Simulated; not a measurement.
# C4Mo8, PBE: a self-consistent calculation at fixed positions

Program: an electronic-structure code (development build), plane waves with its own PAW datasets. The cell is strained, with displaced atoms. It was generated, and needn't be a real material.

## Input

Lengths are in Å, energies in eV and positions fractional. Keys for the starting density, mixing and convergence are left out.

```yaml
crystal:
  lattice:
    - [4.597349, 0.05491, -0.038068]
    - [0.06987, 5.937359, 0.140202]
    - [-0.041886, 0.121237, 5.355202]
  atoms:
    - { symbol: C, position: [0.978361, 0.340333, 0.231659] }
    - { symbol: C, position: [0.496319, 0.150629, 0.76322] }
    - { symbol: C, position: [0.985174, 0.625361, 0.715671] }
    - { symbol: C, position: [0.538442, 0.862944, 0.234216] }
    - { symbol: Mo, position: [0.241971, 0.1427, 0.097235] }
    - { symbol: Mo, position: [0.253467, 0.399322, 0.636493] }
    - { symbol: Mo, position: [0.730366, 0.38091, 0.935143] }
    - { symbol: Mo, position: [0.742942, 0.112434, 0.36783] }
    - { symbol: Mo, position: [0.755355, 0.852112, 0.922258] }
    - { symbol: Mo, position: [0.74336, 0.583275, 0.400918] }
    - { symbol: Mo, position: [0.23399, 0.629664, 0.076024] }
    - { symbol: Mo, position: [0.241338, 0.859523, 0.616319] }
kpoints:
  mp_grid: { grid: [4, 3, 4], shift: [0.0, 0.0, 0.0] }
magnetization:
  spin_polarized: false
scf:
  occupations: { method: fermi_dirac }
  lower_state_search: "off"
hamiltonian:
  pseudopotentials: { kind: paw }
  xc: pbe
basis:
  ecutwfc: 420
```

## Result

- Free energy: -40648.2533 eV per cell, -3387.3544 eV per atom (its zero depends on the PAW datasets)
- Energy extrapolated to zero smearing: -40648.1448 eV per cell
- Valence electrons: 128
- k-points at the start of the run: 26
- Spin: not polarised

Electrons near each atom are the smooth valence density's integral over a sphere (radii in Å: C 1.06, Mo 1.40). The spheres may overlap, only waves up to 11 Å⁻¹ are summed, and the values aren't ionic charges.

| Atom | Electrons |
|---|---|
| C 1 | 4.64 |
| C 2 | 4.18 |
| C 3 | 4.57 |
| C 4 | 4.30 |
| Mo 5 | 13.31 |
| Mo 6 | 13.43 |
| Mo 7 | 13.39 |
| Mo 8 | 13.34 |
| Mo 9 | 13.20 |
| Mo 10 | 13.25 |
| Mo 11 | 13.01 |
| Mo 12 | 13.01 |

Long-wave Fourier components of the smooth valence density, as its integral over the cell times exp(-iG·r), in electrons:

| h k l | d, Å | Re | Im |
|---|---|---|---|
| 0 1 0 | 5.931 | -5.66 | 0.52 |
| 0 0 1 | 5.350 | 7.43 | -0.80 |
| 1 0 0 | 4.596 | 0.14 | 1.38 |
| 0 1 1 | 4.068 | -4.02 | -5.05 |
| 0 1 -1 | 3.884 | 5.20 | 2.16 |
| 1 1 0 | 3.676 | -4.60 | 1.79 |
| 1 -1 0 | 3.591 | -6.38 | -1.75 |
| 1 0 -1 | 3.516 | -8.56 | 0.51 |
| 1 0 1 | 3.457 | 8.46 | -0.33 |
| 1 1 1 | 3.052 | -11.0 | 0.45 |
| 1 -1 -1 | 3.041 | -4.33 | -0.75 |
| 1 1 -1 | 3.009 | 6.41 | 1.17 |
| 0 2 0 | 2.966 | -0.08 | 0.34 |
| 1 -1 1 | 2.926 | 8.98 | 2.04 |

This state isn't known to be the ground state.
